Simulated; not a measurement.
# Yb2B2O6, r2SCAN: a self-consistent calculation at fixed positions

Program: an electronic-structure code (development build), plane waves with its own PAW datasets. The cell is a crystal's, with a point defect. It was generated, and needn't be a real material.

## Input

Lengths are in Å, energies in eV and positions fractional. Keys for the starting density, mixing and convergence are left out.

```yaml
crystal:
  lattice:
    - [2.44425, 4.316628, -0.028266]
    - [-2.500379, 4.349034, -0.061811]
    - [0.055759, -2.945992, 5.407031]
  atoms:
    - { symbol: Yb, position: [0.993753, 0.008669, 0.990812] }
    - { symbol: Yb, position: [0.50283, 0.517657, 0.505841] }
    - { symbol: B, position: [0.230299, 0.246334, 0.749282] }
    - { symbol: O, position: [0.739923, 0.743678, 0.243556] }
    - { symbol: B, position: [0.519186, 0.268834, 0.76281] }
    - { symbol: O, position: [0.96071, 0.543558, 0.764525] }
    - { symbol: O, position: [0.280937, 0.942768, 0.762752] }
    - { symbol: O, position: [0.45153, 0.756896, 0.22577] }
    - { symbol: O, position: [0.013442, 0.480763, 0.2547] }
    - { symbol: O, position: [0.750056, 0.047451, 0.267436] }
kpoints:
  mp_grid: { grid: [4, 4, 4], shift: [0.0, 0.5, 0.0] }
magnetization:
  spin_polarized: false
scf:
  occupations: { method: fermi_dirac }
  lower_state_search: standard
hamiltonian:
  pseudopotentials: { kind: paw }
  xc: r2scan
basis:
  ecutwfc: 500
```

## Result

- Free energy: -31328.8098 eV per cell, -3132.8810 eV per atom (its zero depends on the PAW datasets)
- Energy extrapolated to zero smearing: -31328.6972 eV per cell
- Valence electrons: 90
- k-points at the start of the run: 32
- Spin: not polarised

Electrons near each atom are the smooth valence density's integral over a sphere (radii in Å: Yb 1.40, B 1.15, O 0.95). The spheres may overlap, only waves up to 11 Å⁻¹ are summed, and the values aren't ionic charges.

| Atom | Electrons |
|---|---|
| Yb 1 | 22.35 |
| Yb 2 | 22.33 |
| B 3 | 4.54 |
| O 4 | 6.16 |
| B 5 | 3.10 |
| O 6 | 5.89 |
| O 7 | 5.88 |
| O 8 | 5.86 |
| O 9 | 5.92 |
| O 10 | 5.69 |

Long-wave Fourier components of the smooth valence density, as the integral over the cell of the density times exp(-iG·r), in electrons:

| h k l | d, Å | Re | Im |
|---|---|---|---|
| 0 0 1 | 5.376 | 1.41 | -3.79 |
| 1 1 -1 | 4.206 | -2.99 | -2.68 |
| 0 1 0 | 4.148 | -0.36 | 8.08 |
| 1 0 0 | 4.130 | 2.12 | 3.72 |
| 0 1 -1 | 3.842 | 28.5 | -2.00 |
| 1 1 0 | 3.783 | 24.6 | -6.51 |
| 1 0 -1 | 3.772 | 23.5 | -2.98 |
| 1 1 -2 | 2.983 | 44.8 | 1.18 |
| 1 0 1 | 2.934 | 42.6 | 2.23 |
| 0 1 1 | 2.915 | 38.1 | -1.35 |
| 0 0 2 | 2.688 | 4.52 | 1.87 |
| 0 1 -2 | 2.612 | -1.33 | -8.48 |
| 1 0 -2 | 2.572 | -1.70 | -5.86 |
| 1 1 1 | 2.562 | 2.26 | 3.07 |

This state isn't known to be the ground state.
